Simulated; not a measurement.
# NSbZn3, r2SCAN: a self-consistent calculation at fixed positions

Program: an electronic-structure code (development build), plane waves with its own PAW datasets. The cell is a known structure type with other elements put in, at an estimated volume. It was generated, and needn't be a real material.

## Input

Lengths are in Å, energies in eV and positions fractional. Keys for the starting density, mixing and convergence are left out.

```yaml
crystal:
  lattice:
    - [4.416398, 0.0, 0.0]
    - [0.0, 4.416398, 0.0]
    - [0.0, 0.0, 4.416398]
  atoms:
    - { symbol: "N", position: [0.0, 0.0, 0.0] }
    - { symbol: Sb, position: [0.5, 0.5, 0.5] }
    - { symbol: Zn, position: [0.0, 0.5, 0.5] }
    - { symbol: Zn, position: [0.5, 0.0, 0.5] }
    - { symbol: Zn, position: [0.5, 0.5, 0.0] }
kpoints:
  mp_grid: { grid: [4, 4, 4], shift: [0.5, 0.5, 0.5] }
magnetization:
  spin_polarized: false
scf:
  occupations: { method: fermi_dirac, width: 0.0128 }
  lower_state_search: "off"
hamiltonian:
  pseudopotentials: { kind: paw }
  xc: r2scan
basis:
  ecutwfc: 500
```

## Result

- Free energy: -16849.2112 eV per cell, -3369.8422 eV per atom (its zero depends on the PAW datasets)
- Energy extrapolated to zero smearing: -16849.2111 eV per cell
- Valence electrons: 56
- k-points at the start of the run: 4
- Spin: not polarised

Electrons near each atom are the smooth valence density's integral over a sphere (radii in Å: N 1.02, Sb 1.40, Zn 1.40). The spheres may overlap, only waves up to 11 Å⁻¹ are summed, and the values aren't ionic charges.

| Atom | Electrons |
|---|---|
| N 1 | 4.26 |
| Sb 2 | 14.35 |
| Zn 3 | 11.71 |
| Zn 4 | 11.71 |
| Zn 5 | 11.71 |

Long-wave Fourier components of the smooth valence density, as its integral over the cell times exp(-iG·r), in electrons:

| h k l | d, Å | Re | Im |
|---|---|---|---|
| 0 0 1 | 4.416 | -16.9 | 0.00 |
| 0 1 0 | 4.416 | -16.9 | 0.00 |
| 1 0 0 | 4.416 | -16.9 | 0.00 |
| 0 1 1 | 3.123 | 4.23 | 0.00 |
| 0 1 -1 | 3.123 | 4.23 | 0.00 |
| 1 0 1 | 3.123 | 4.23 | 0.00 |
| 1 0 -1 | 3.123 | 4.23 | 0.00 |
| 1 1 0 | 3.123 | 4.23 | 0.00 |
| 1 -1 0 | 3.123 | 4.23 | 0.00 |
| 1 1 1 | 2.550 | 18.0 | 0.00 |
| 1 1 -1 | 2.550 | 18.0 | 0.00 |
| 1 -1 1 | 2.550 | 18.0 | 0.00 |
| 1 -1 -1 | 2.550 | 18.0 | 0.00 |
| 0 0 2 | 2.208 | 29.6 | 0.00 |

This state isn't known to be the ground state.
